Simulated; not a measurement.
# CaVO3, LDA with spin-orbit coupling: a self-consistent calculation at fixed positions

Program: an electronic-structure code (development build), plane waves with its own PAW datasets. The cell is a known structure type with other elements put in, at an estimated volume. It was generated, and needn't be a real material.

## Input

Lengths are in Å, energies in eV and positions fractional. Keys for the starting density, mixing and convergence are left out.

```yaml
crystal:
  lattice:
    - [3.90186897, 0.0, 0.0]
    - [0.0, 3.90186897, 0.0]
    - [0.0, 0.0, 3.90186897]
  atoms:
    - { symbol: Ca, position: [0.0, 0.0, 0.0] }
    - { symbol: V, position: [0.5, 0.5, 0.5], spin: 2, spin_axis: [1.0, 0.0, 0.0] }
    - { symbol: O, position: [0.0, 0.0, 0.5] }
    - { symbol: O, position: [0.5, 0.0, 0.0] }
    - { symbol: O, position: [0.0, 0.5, 0.0] }
kpoints:
  mp_grid: { grid: [5, 5, 5], shift: [0.5, 0.5, 0.5] }
magnetization:
  noncollinear: true
  spin_orbit: true
scf:
  occupations: { method: methfessel_paxton, width: 0.0209 }
hamiltonian:
  pseudopotentials: { kind: paw_fr }
  xc: lda
basis:
  ecutwfc: 420
```

## Result

- Free energy: -6292.8107 eV per cell, -1258.5621 eV per atom (its zero depends on the PAW datasets)
- Energy extrapolated to zero smearing: -6292.8107 eV per cell
- Valence electrons: 41
- k-points at the start of the run: 18
- Spin: spinor wavefunctions
- Total spin moment of the cell: about (1.0, 0.0, 0.0) μB

Electrons near each atom are the smooth valence density's integral over a sphere (radii in Å: Ca 1.40, V 1.40, O 0.95). The spheres may overlap, only waves up to 11 Å⁻¹ are summed, and the values aren't ionic charges. The spin moments are the program's own, under a smooth weight round each atom that overlaps its neighbours', so an atom can show some of a neighbour's spin and they needn't add up to the total.

| Atom | Electrons | Spin moment (x, y, z), μB |
|---|---|---|
| Ca 1 | 10.41 | -0.29, 0.00, 0.00 |
| V 2 | 11.29 | 2.25, 0.00, 0.00 |
| O 3 | 5.55 | -0.50, 0.00, 0.00 |
| O 4 | 5.55 | -0.50, 0.00, 0.00 |
| O 5 | 5.55 | -0.50, 0.00, 0.00 |

Long-wave Fourier components of the smooth valence density, as its integral over the cell times exp(-iG·r), in electrons:

| h k l | d, Å | Re | Im |
|---|---|---|---|
| 0 0 1 | 3.902 | 2.52 | 0.00 |
| 0 1 0 | 3.902 | 2.52 | 0.00 |
| 1 0 0 | 3.902 | 2.52 | 0.00 |
| 0 1 1 | 2.759 | 8.88 | 0.00 |
| 0 1 -1 | 2.759 | 8.88 | 0.00 |
| 1 0 1 | 2.759 | 8.89 | 0.00 |
| 1 0 -1 | 2.759 | 8.89 | 0.00 |
| 1 1 0 | 2.759 | 8.89 | 0.00 |
| 1 -1 0 | 2.759 | 8.89 | 0.00 |
| 1 1 1 | 2.253 | -12.6 | 0.00 |
| 1 1 -1 | 2.253 | -12.6 | 0.00 |
| 1 -1 1 | 2.253 | -12.6 | 0.00 |
| 1 -1 -1 | 2.253 | -12.6 | 0.00 |
| 0 0 2 | 1.951 | 17.7 | 0.00 |

This state isn't known to be the ground state.
